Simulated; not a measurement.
# Mn2DySi2, PBE +U: a self-consistent calculation at fixed positions

Program: an electronic-structure code (development build), plane waves with its own PAW datasets. The cell matches entry 1541355 of the Crystallography Open Database, at 0.982 times its volume per atom.

## Input

Lengths are in Å, energies in eV and positions fractional. Keys for the starting density, mixing and convergence are left out.

```yaml
crystal:
  lattice:
    - [-1.94589297, 1.94589297, 5.18772282]
    - [1.94589297, -1.94589297, 5.18772282]
    - [1.94589297, 1.94589297, -5.18772282]
  atoms:
    - { symbol: Mn, position: [0.75, 0.25, 0.5], spin: 4.5 }
    - { symbol: Mn, position: [0.25, 0.75, 0.5], spin: -4.5 }
    - { symbol: Dy, position: [0.0, 0.0, 0.0], spin: 5.0 }
    - { symbol: Si, position: [0.375, 0.375, 0.0] }
    - { symbol: Si, position: [0.625, 0.625, 0.0] }
kpoints:
  mp_grid: { grid: [5, 5, 6], shift: [0.5, 0.5, 0.0] }
magnetization:
  spin_polarized: true
scf:
  occupations: { method: fermi_dirac }
hamiltonian:
  pseudopotentials: { kind: paw }
  xc: pbe
  hubbard:
    projectors: all-electron-ortho-atomic
    sites:
      - { species: Dy, l: f, u_eff: 7.18 }
      - { species: Mn, l: d, u_eff: 3.04 }
basis:
  ecutwfc: 420
```

## Result

- Free energy: -19672.1575 eV per cell, -3934.4315 eV per atom (its zero depends on the PAW datasets)
- Energy extrapolated to zero smearing: -19672.1054 eV per cell
- Valence electrons: 58
- k-points at the start of the run: 76 (the crystal's symmetry wasn't imposed)
- Spin: collinear
- Total spin moment of the cell: about 5.2 μB

Electrons near each atom are the smooth valence density's integral over a sphere (radii in Å: Mn 1.40, Dy 1.40, Si 1.40). The spheres may overlap, only waves up to 11 Å⁻¹ are summed, and the values aren't ionic charges. The spin moments are the program's own, from other spheres that don't overlap.

| Atom | Electrons | Spin moment, μB |
|---|---|---|
| Mn 1 | 14.84 | 3.26 |
| Mn 2 | 14.85 | -3.21 |
| Dy 3 | 17.78 | 5.07 |
| Si 4 | 3.88 | -0.01 |
| Si 5 | 3.88 | -0.01 |

Long-wave Fourier components of the smooth valence density, as its integral over the cell times exp(-iG·r), in electrons:

| h k l | d, Å | Re | Im |
|---|---|---|---|
| 1 1 -1 | 5.188 | -9.58 | 0.00 |
| 1 0 -1 | 3.644 | 11.7 | 0.01 |
| 0 1 0 | 3.644 | 11.7 | 0.01 |
| 0 1 -1 | 3.644 | 11.7 | -0.01 |
| 1 0 0 | 3.644 | 11.7 | -0.01 |
| 1 -1 0 | 2.752 | -6.35 | 0.00 |
| 0 0 1 | 2.752 | -6.32 | 0.00 |
| 2 2 -2 | 2.594 | 28.4 | 0.00 |
| 1 2 -2 | 2.585 | 12.1 | 0.00 |
| 1 2 -1 | 2.585 | 12.1 | 0.00 |
| 2 1 -2 | 2.585 | 12.1 | 0.00 |
| 2 1 -1 | 2.585 | 12.1 | 0.00 |
| 1 1 -2 | 2.431 | 28.3 | 0.00 |
| 2 0 -1 | 2.431 | 28.3 | 0.00 |

This state isn't known to be the ground state. An open f shell has many self-consistent states, and a run often ends in a higher one.
